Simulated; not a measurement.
# Be2Li2P2, PBE: a self-consistent calculation at fixed positions

Program: an electronic-structure code (development build), plane waves with its own PAW datasets. The cell matches entry 9008325 of the Crystallography Open Database, at 1.034 times its volume per atom.

## Input

Lengths are in Å, energies in eV and positions fractional. Keys for the starting density, mixing and convergence are left out.

```yaml
crystal:
  lattice:
    - [3.658065, 0.0, 0.0]
    - [0.0, 3.658065, 0.0]
    - [0.0, 0.0, 6.100483]
  atoms:
    - { symbol: Be, position: [0.0, 0.0, 0.0] }
    - { symbol: Be, position: [0.5, 0.5, 0.0] }
    - { symbol: Li, position: [0.5, 0.0, 0.659] }
    - { symbol: Li, position: [0.0, 0.5, 0.341] }
    - { symbol: P, position: [0.5, 0.0, 0.219] }
    - { symbol: P, position: [0.0, 0.5, 0.781] }
kpoints:
  mp_grid: { grid: [5, 5, 3], shift: [0.5, 0.5, 0.0] }
magnetization:
  spin_polarized: false
scf:
  occupations: { method: fermi_dirac, width: 0.0219 }
  lower_state_search: "off"
hamiltonian:
  pseudopotentials: { kind: paw }
  xc: pbe
basis:
  ecutwfc: 420
```

## Result

- Free energy: -2109.8386 eV per cell, -351.6398 eV per atom (its zero depends on the PAW datasets)
- Energy extrapolated to zero smearing: -2109.8386 eV per cell
- Valence electrons: 20
- k-points at the start of the run: 12
- Spin: not polarised

Electrons near each atom are the smooth valence density's integral over a sphere (radii in Å: Be 1.31, Li 1.40, P 1.39). The spheres may overlap, only waves up to 11 Å⁻¹ are summed, and the values aren't ionic charges.

| Atom | Electrons |
|---|---|
| Be 1 | 2.12 |
| Be 2 | 2.12 |
| Li 3 | 2.71 |
| Li 4 | 2.71 |
| P 5 | 4.70 |
| P 6 | 4.70 |

Long-wave Fourier components of the smooth valence density, as its integral over the cell times exp(-iG·r), in electrons:

| h k l | d, Å | Re | Im |
|---|---|---|---|
| 0 0 1 | 6.101 | 1.75 | 0.00 |
| 0 1 1 | 3.137 | 0.00 | -0.81 |
| 0 1 -1 | 3.137 | 0.00 | 0.81 |
| 1 0 1 | 3.137 | 0.00 | 0.81 |
| 1 0 -1 | 3.137 | 0.00 | -0.81 |
| 0 0 2 | 3.050 | -3.92 | 0.00 |
| 1 1 0 | 2.587 | -5.16 | 0.00 |
| 1 -1 0 | 2.587 | -5.16 | 0.00 |
| 1 1 1 | 2.381 | 1.89 | 0.00 |
| 1 1 -1 | 2.381 | 1.89 | 0.00 |
| 1 -1 1 | 2.381 | 1.89 | 0.00 |
| 1 -1 -1 | 2.381 | 1.89 | 0.00 |
| 0 1 2 | 2.343 | 0.00 | -3.61 |
| 0 1 -2 | 2.343 | 0.00 | 3.61 |

This state isn't known to be the ground state.
